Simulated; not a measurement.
# Pt5Ca, PBE: a self-consistent calculation at fixed positions

Program: an electronic-structure code (development build), plane waves with its own PAW datasets. The cell is a known structure type with other elements put in, then strained and with its atoms displaced. It was generated, and needn't be a real material.

## Input

Lengths are in Å, energies in eV and positions fractional. Keys for the starting density, mixing and convergence are left out.

```yaml
crystal:
  lattice:
    - [5.446056, 0.062229, -0.054343]
    - [-2.669136, 4.570424, 0.082901]
    - [-0.043942, 0.052034, 4.422676]
  atoms:
    - { symbol: Pt, position: [0.519224, 0.959296, 0.522416] }
    - { symbol: Pt, position: [0.506056, 0.442967, 0.600002] }
    - { symbol: Pt, position: [0.993405, 0.484991, 0.543843] }
    - { symbol: Pt, position: [0.304309, 0.631957, 0.089902] }
    - { symbol: Pt, position: [0.605501, 0.26136, 0.970584] }
    - { symbol: Ca, position: [0.986055, 0.029679, 0.020759] }
kpoints:
  mp_grid: { grid: [4, 4, 4], shift: [0.0, 0.5, 0.0] }
magnetization:
  spin_polarized: false
scf:
  occupations: { method: fermi_dirac, width: 0.0165 }
  lower_state_search: "off"
hamiltonian:
  pseudopotentials: { kind: paw }
  xc: pbe
basis:
  ecutwfc: 420
```

## Result

- Free energy: -64430.8010 eV per cell, -10738.4668 eV per atom (its zero depends on the PAW datasets)
- Energy extrapolated to zero smearing: -64430.7990 eV per cell
- Valence electrons: 100
- k-points at the start of the run: 32
- Spin: not polarised

Electrons near each atom are the smooth valence density's integral over a sphere (radii in Å: Pt 1.40, Ca 1.40). The spheres may overlap, only waves up to 11 Å⁻¹ are summed, and the values aren't ionic charges.

| Atom | Electrons |
|---|---|
| Pt 1 | 17.24 |
| Pt 2 | 17.64 |
| Pt 3 | 17.12 |
| Pt 4 | 17.12 |
| Pt 5 | 17.69 |
| Ca 6 | 8.50 |

Long-wave Fourier components of the smooth valence density, as its integral over the cell times exp(-iG·r), in electrons:

| h k l | d, Å | Re | Im |
|---|---|---|---|
| 1 0 0 | 4.734 | -23.1 | -1.20 |
| 1 -1 0 | 4.638 | -22.1 | 3.36 |
| 0 1 0 | 4.600 | -17.3 | -7.87 |
| 0 0 1 | 4.421 | -5.88 | 8.16 |
| 1 -1 -1 | 3.248 | -1.50 | -2.95 |
| 1 0 -1 | 3.240 | 10.9 | 1.70 |
| 0 1 1 | 3.227 | 15.9 | -8.41 |
| 1 0 1 | 3.223 | -4.50 | -9.51 |
| 1 -1 1 | 3.154 | 16.8 | 2.20 |
| 0 1 -1 | 3.150 | -1.70 | 0.78 |
| 2 -1 0 | 2.722 | 13.6 | 5.94 |
| 1 1 0 | 2.699 | 10.3 | 10.9 |
| 1 -2 0 | 2.645 | 16.6 | 5.90 |
| 2 0 0 | 2.367 | 24.4 | -3.94 |

This state isn't known to be the ground state.
